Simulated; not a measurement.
# F4Cl4Sn4, LDA: a self-consistent calculation at fixed positions

Program: an electronic-structure code (development build), plane waves with its own PAW datasets. The cell is strained, with displaced atoms. It was generated, and needn't be a real material.

## Input

Lengths are in Å, energies in eV and positions fractional. Keys for the starting density, mixing and convergence are left out.

```yaml
crystal:
  lattice:
    - [6.062293, 0.146046, -0.052316]
    - [0.104063, 4.217852, 0.077093]
    - [-0.086562, 0.179018, 10.156229]
  atoms:
    - { symbol: F, position: [0.406792, 0.240215, 0.520192] }
    - { symbol: F, position: [0.100895, 0.763674, 0.019754] }
    - { symbol: F, position: [0.899458, 0.249434, 0.977659] }
    - { symbol: F, position: [0.598918, 0.753533, 0.480036] }
    - { symbol: Cl, position: [0.391536, 0.249691, 0.867815] }
    - { symbol: Cl, position: [0.104846, 0.748829, 0.36082] }
    - { symbol: Cl, position: [0.890866, 0.259286, 0.637893] }
    - { symbol: Cl, position: [0.605752, 0.753825, 0.142266] }
    - { symbol: Sn, position: [0.2203, 0.234995, 0.084439] }
    - { symbol: Sn, position: [0.292954, 0.745418, 0.584931] }
    - { symbol: Sn, position: [0.7149, 0.240065, 0.417649] }
    - { symbol: Sn, position: [0.785134, 0.754342, 0.914621] }
kpoints:
  mp_grid: { grid: [3, 4, 2], shift: [0.5, 0.5, 0.0] }
magnetization:
  spin_polarized: false
scf:
  occupations: { method: gaussian, width: 0.1246 }
  lower_state_search: "off"
hamiltonian:
  pseudopotentials: { kind: paw }
  xc: lda
basis:
  ecutwfc: 420
```

## Result

- Free energy: -30877.5648 eV per cell, -2573.1304 eV per atom (its zero depends on the PAW datasets)
- Energy extrapolated to zero smearing: -30877.5648 eV per cell
- Valence electrons: 112
- k-points at the start of the run: 12
- Spin: not polarised

Electrons near each atom are the smooth valence density's integral over a sphere (radii in Å: F 0.96, Cl 1.28, Sn 1.40). The spheres may overlap, only waves up to 11 Å⁻¹ are summed, and the values aren't ionic charges.

| Atom | Electrons |
|---|---|
| F 1 | 6.71 |
| F 2 | 6.70 |
| F 3 | 6.70 |
| F 4 | 6.71 |
| Cl 5 | 6.20 |
| Cl 6 | 6.17 |
| Cl 7 | 6.19 |
| Cl 8 | 6.16 |
| Sn 9 | 12.10 |
| Sn 10 | 12.07 |
| Sn 11 | 12.11 |
| Sn 12 | 12.06 |

Long-wave Fourier components of the smooth valence density, as its integral over the cell times exp(-iG·r), in electrons:

| h k l | d, Å | Re | Im |
|---|---|---|---|
| 0 0 1 | 10.150 | -0.03 | 0.04 |
| 1 0 0 | 6.056 | -1.16 | 0.29 |
| 1 0 -1 | 5.244 | 18.4 | -0.93 |
| 1 0 1 | 5.159 | 17.6 | -0.74 |
| 0 0 2 | 5.075 | 42.8 | 0.16 |
| 0 1 0 | 4.212 | 2.44 | 0.03 |
| 0 1 1 | 3.942 | -1.33 | -1.21 |
| 1 0 -2 | 3.926 | 24.4 | -0.98 |
| 1 0 2 | 3.855 | -25.8 | 0.98 |
| 0 1 -1 | 3.841 | 3.47 | 0.89 |
| 1 1 0 | 3.541 | 0.00 | -0.29 |
| 0 0 3 | 3.383 | -0.36 | 1.01 |
| 1 -1 0 | 3.381 | -0.25 | -0.24 |
| 1 1 1 | 3.364 | -21.7 | -0.49 |

This state isn't known to be the ground state.
